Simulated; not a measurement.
# Yb2B2O6, PBE: a self-consistent calculation at fixed positions

Program: an electronic-structure code (development build), plane waves with its own PAW datasets. The cell is a slab in vacuum. It was generated, and needn't be a real material.

## Input

Lengths are in Å, energies in eV and positions fractional. Keys for the starting density, mixing and convergence are left out.

```yaml
crystal:
  lattice:
    - [4.902031, 0.0, 0.0]
    - [2.501651, 4.286443, 0.0]
    - [0.0, 0.0, 15.191531]
  atoms:
    - { symbol: Yb, position: [0.805604, 0.776712, 0.225385] }
    - { symbol: Yb, position: [0.459244, 0.450352, 0.042135] }
    - { symbol: B, position: [0.127791, 0.122473, 0.13089] }
    - { symbol: B, position: [0.481327, 0.432832, 0.30477] }
    - { symbol: O, position: [0.415366, 0.119976, 0.139996] }
    - { symbol: O, position: [0.860611, 0.391673, 0.132422] }
    - { symbol: O, position: [0.136361, 0.858776, 0.13279] }
    - { symbol: O, position: [0.208409, 0.441678, 0.305414] }
    - { symbol: O, position: [0.74724, 0.178452, 0.312574] }
    - { symbol: O, position: [0.460394, 0.722938, 0.313809] }
kpoints:
  mp_grid: { grid: [4, 4, 1], shift: [0.0, 0.5, 0.0] }
magnetization:
  spin_polarized: false
scf:
  occupations: { method: fermi_dirac, width: 0.0227 }
  lower_state_search: "off"
hamiltonian:
  pseudopotentials: { kind: paw }
  xc: pbe
basis:
  ecutwfc: 420
```

## Result

- Free energy: -31312.7139 eV per cell, -3131.2714 eV per atom (its zero depends on the PAW datasets)
- Energy extrapolated to zero smearing: -31312.7046 eV per cell
- Valence electrons: 90
- k-points at the start of the run: 8
- Spin: not polarised

Electrons near each atom are the smooth valence density's integral over a sphere (radii in Å: Yb 1.40, B 1.15, O 0.95). The spheres may overlap, only waves up to 11 Å⁻¹ are summed, and the values aren't ionic charges.

| Atom | Electrons |
|---|---|
| Yb 1 | 22.08 |
| Yb 2 | 22.06 |
| B 3 | 5.91 |
| B 4 | 6.00 |
| O 5 | 5.85 |
| O 6 | 5.93 |
| O 7 | 5.96 |
| O 8 | 5.80 |
| O 9 | 5.82 |
| O 10 | 5.69 |

Long-wave Fourier components of the smooth valence density, as the integral over the cell of the density times exp(-iG·r), in electrons:

| h k l | d, Å | Re | Im |
|---|---|---|---|
| 0 0 1 | 15.191 | 32.2 | -64.3 |
| 0 0 2 | 7.596 | -18.9 | -24.2 |
| 0 0 3 | 5.064 | 6.52 | 0.58 |
| 0 1 0 | 4.286 | -15.9 | 6.76 |
| 1 1 0 | 4.277 | 4.87 | 16.9 |
| 1 0 0 | 4.234 | -14.1 | 7.92 |
| 0 1 1 | 4.125 | -0.79 | -1.56 |
| 0 1 -1 | 4.125 | -24.4 | -7.76 |
| 1 1 1 | 4.117 | 21.5 | 14.2 |
| 1 1 -1 | 4.117 | 0.68 | -0.69 |
| 1 0 1 | 4.078 | -0.07 | -2.99 |
| 1 0 -1 | 4.078 | -24.3 | -5.14 |
| 0 0 4 | 3.798 | 8.55 | -18.2 |
| 0 1 2 | 3.733 | -14.8 | -18.7 |

This state isn't known to be the ground state.
